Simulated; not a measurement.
# O12Ti4Co4, PBE +U: a self-consistent calculation at fixed positions

Program: an electronic-structure code (development build), plane waves with its own PAW datasets. The cell matches entry 2310633 of the Crystallography Open Database, at 1.010 times its volume per atom.

## Input

Lengths are in Å, energies in eV and positions fractional. Keys for the starting density, mixing and convergence are left out.

```yaml
crystal:
  lattice:
    - [8.65936345, 4.50777659, 0.0]
    - [2.34659796, -4.50777659, 0.0]
    - [3.15638275, 1.6431082, 4.19765072]
  atoms:
    - { symbol: O, position: [0.257, 0.301, 0.221] }
    - { symbol: O, position: [0.757, 0.801, 0.221] }
    - { symbol: O, position: [0.3895, 0.8315, 0.956] }
    - { symbol: O, position: [0.8895, 0.3315, 0.956] }
    - { symbol: O, position: [0.0885, 0.8675, 0.558] }
    - { symbol: O, position: [0.5885, 0.3675, 0.558] }
    - { symbol: O, position: [0.243, 0.199, 0.779] }
    - { symbol: O, position: [0.743, 0.699, 0.779] }
    - { symbol: O, position: [0.1105, 0.6685, 0.044] }
    - { symbol: O, position: [0.6105, 0.1685, 0.044] }
    - { symbol: O, position: [0.4115, 0.6325, 0.442] }
    - { symbol: O, position: [0.9115, 0.1325, 0.442] }
    - { symbol: Ti, position: [0.1465, 0.0, 0.1465] }
    - { symbol: Ti, position: [0.6465, 0.5, 0.1465] }
    - { symbol: Ti, position: [0.3535, 0.5, 0.8535] }
    - { symbol: Ti, position: [0.8535, 0.0, 0.8535] }
    - { symbol: Co, position: [0.3549, 0.0, 0.3549] }
    - { symbol: Co, position: [0.8549, 0.5, 0.3549] }
    - { symbol: Co, position: [0.1451, 0.5, 0.6451] }
    - { symbol: Co, position: [0.6451, 0.0, 0.6451] }
kpoints:
  mp_grid: { grid: [3, 4, 4], shift: [0.5, 0.0, 0.0] }
magnetization:
  spin_polarized: true
scf:
  occupations: { method: fermi_dirac, width: 0.0149 }
hamiltonian:
  pseudopotentials: { kind: paw }
  xc: pbe
  hubbard:
    projectors: all-electron-ortho-atomic
    sites: [{ species: Ti, l: d, u_eff: 3.66 }]
basis:
  ecutwfc: 420
```

## Result

- Free energy: -37311.6261 eV per cell, -1865.5813 eV per atom (its zero depends on the PAW datasets)
- Energy extrapolated to zero smearing: -37311.6259 eV per cell
- Valence electrons: 188
- k-points at the start of the run: 26
- Spin: collinear
- Total spin moment of the cell: about 12.0 μB

Electrons near each atom are the smooth valence density's integral over a sphere (radii in Å: O 0.95, Ti 1.40, Co 1.39). The spheres may overlap, only waves up to 11 Å⁻¹ are summed, and the values aren't ionic charges. The spin moments are the program's own, from other spheres that don't overlap.

| Atom | Electrons | Spin moment, μB |
|---|---|---|
| O 1 | 5.77 | 0.09 |
| O 2 | 5.77 | 0.09 |
| O 3 | 5.77 | 0.09 |
| O 4 | 5.77 | 0.09 |
| O 5 | 5.77 | 0.09 |
| O 6 | 5.77 | 0.09 |
| O 7 | 5.77 | 0.09 |
| O 8 | 5.77 | 0.09 |
| O 9 | 5.77 | 0.09 |
| O 10 | 5.77 | 0.09 |
| O 11 | 5.77 | 0.09 |
| O 12 | 5.77 | 0.09 |
| Ti 13 | 12.03 | 0.06 |
| Ti 14 | 12.03 | 0.06 |
| Ti 15 | 12.03 | 0.06 |
| Ti 16 | 12.03 | 0.06 |
| Co 17 | 16.39 | 2.48 |
| Co 18 | 16.39 | 2.48 |
| Co 19 | 16.39 | 2.48 |
| Co 20 | 16.39 | 2.48 |

Long-wave Fourier components of the smooth valence density, as its integral over the cell times exp(-iG·r), in electrons:

| h k l | d, Å | Re | Im |
|---|---|---|---|
| 2 0 1 | 4.655 | 13.3 | 0.00 |
| 0 0 1 | 4.198 | -9.06 | 0.00 |
| 1 -1 0 | 4.198 | -9.06 | 0.00 |
| 1 1 0 | 4.198 | -9.06 | 0.00 |
| 1 -1 1 | 3.723 | -29.9 | 0.00 |
| 2 0 0 | 3.723 | -29.9 | 0.00 |
| 1 1 1 | 3.723 | -29.9 | 0.00 |
| 2 0 2 | 2.735 | -58.6 | 0.00 |
| 3 -1 1 | 2.735 | -58.6 | 0.00 |
| 3 1 1 | 2.735 | -58.6 | 0.00 |
| 1 1 -1 | 2.541 | 47.6 | 0.00 |
| 1 -1 -1 | 2.541 | 47.6 | 0.00 |
| 0 2 0 | 2.541 | 47.6 | 0.00 |
| 3 -1 2 | 2.358 | 2.05 | 0.00 |

This state isn't known to be the ground state.
